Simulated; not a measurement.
# Sr2Cl3O8, r2SCAN: a self-consistent calculation at fixed positions

Program: an electronic-structure code (development build), plane waves with its own PAW datasets. The cell is a crystal's, with a point defect. It was generated, and needn't be a real material.

## Input

Lengths are in Å, energies in eV and positions fractional. Keys for the starting density, mixing and convergence are left out.

```yaml
crystal:
  lattice:
    - [5.813159, -0.003617, -0.001842]
    - [2.910436, -6.219627, 0.005917]
    - [0.001842, 0.006412, -5.819346]
  atoms:
    - { symbol: Sr, position: [0.231261, 0.520821, 0.7636] }
    - { symbol: Sr, position: [0.74977, 0.483787, 0.248569] }
    - { symbol: Cl, position: [0.583074, 0.856473, 0.738784] }
    - { symbol: Cl, position: [0.428105, 0.151698, 0.260737] }
    - { symbol: Cl, position: [0.073756, 0.86814, 0.239642] }
    - { symbol: O, position: [0.488764, 0.692382, 0.912522] }
    - { symbol: O, position: [0.008814, 0.306645, 0.915222] }
    - { symbol: O, position: [0.706652, 0.275033, 0.594802] }
    - { symbol: O, position: [0.806775, 0.700374, 0.619356] }
    - { symbol: O, position: [0.498365, 0.285961, 0.110318] }
    - { symbol: O, position: [0.966457, 0.734539, 0.1064] }
    - { symbol: O, position: [0.327037, 0.702406, 0.3895] }
    - { symbol: O, position: [0.210655, 0.272267, 0.403024] }
kpoints:
  mp_grid: { grid: [4, 3, 3], shift: [0.5, 0.0, 0.5] }
magnetization:
  spin_polarized: false
scf:
  occupations: { method: fermi_dirac, width: 0.057 }
  lower_state_search: "off"
hamiltonian:
  pseudopotentials: { kind: paw }
  xc: r2scan
basis:
  ecutwfc: 500
```

## Result

- Free energy: -14895.4961 eV per cell, -1145.8074 eV per atom (its zero depends on the PAW datasets)
- Energy extrapolated to zero smearing: -14895.4389 eV per cell
- Valence electrons: 89
- k-points at the start of the run: 18
- Spin: not polarised

Electrons near each atom are the smooth valence density's integral over a sphere (radii in Å: Sr 1.40, Cl 1.28, O 0.95). The spheres may overlap, only waves up to 11 Å⁻¹ are summed, and the values aren't ionic charges.

| Atom | Electrons |
|---|---|
| Sr 1 | 8.09 |
| Sr 2 | 8.11 |
| Cl 3 | 7.28 |
| Cl 4 | 8.31 |
| Cl 5 | 7.21 |
| O 6 | 5.61 |
| O 7 | 5.37 |
| O 8 | 5.31 |
| O 9 | 5.97 |
| O 10 | 5.97 |
| O 11 | 5.85 |
| O 12 | 5.67 |
| O 13 | 5.97 |

Long-wave Fourier components of the smooth valence density, as its integral over the cell times exp(-iG·r), in electrons:

| h k l | d, Å | Re | Im |
|---|---|---|---|
| 0 1 0 | 6.218 | -15.9 | 3.88 |
| 0 0 1 | 5.819 | 1.05 | -6.40 |
| 1 1 0 | 5.269 | -4.00 | 2.07 |
| 1 0 0 | 5.264 | -4.54 | -1.20 |
| 0 1 -1 | 4.253 | 3.98 | 5.30 |
| 0 1 1 | 4.244 | -7.21 | -2.41 |
| 1 0 1 | 3.907 | -2.98 | -2.13 |
| 1 1 -1 | 3.906 | -2.39 | 5.95 |
| 1 1 1 | 3.905 | 2.82 | -4.83 |
| 1 0 -1 | 3.901 | 6.08 | 1.21 |
| 1 2 0 | 3.377 | -1.49 | 6.43 |
| 1 -1 0 | 3.373 | -0.06 | -3.57 |
| 0 2 0 | 3.109 | -23.8 | 1.68 |
| 1 2 -1 | 2.923 | -23.3 | 2.57 |

This state isn't known to be the ground state.
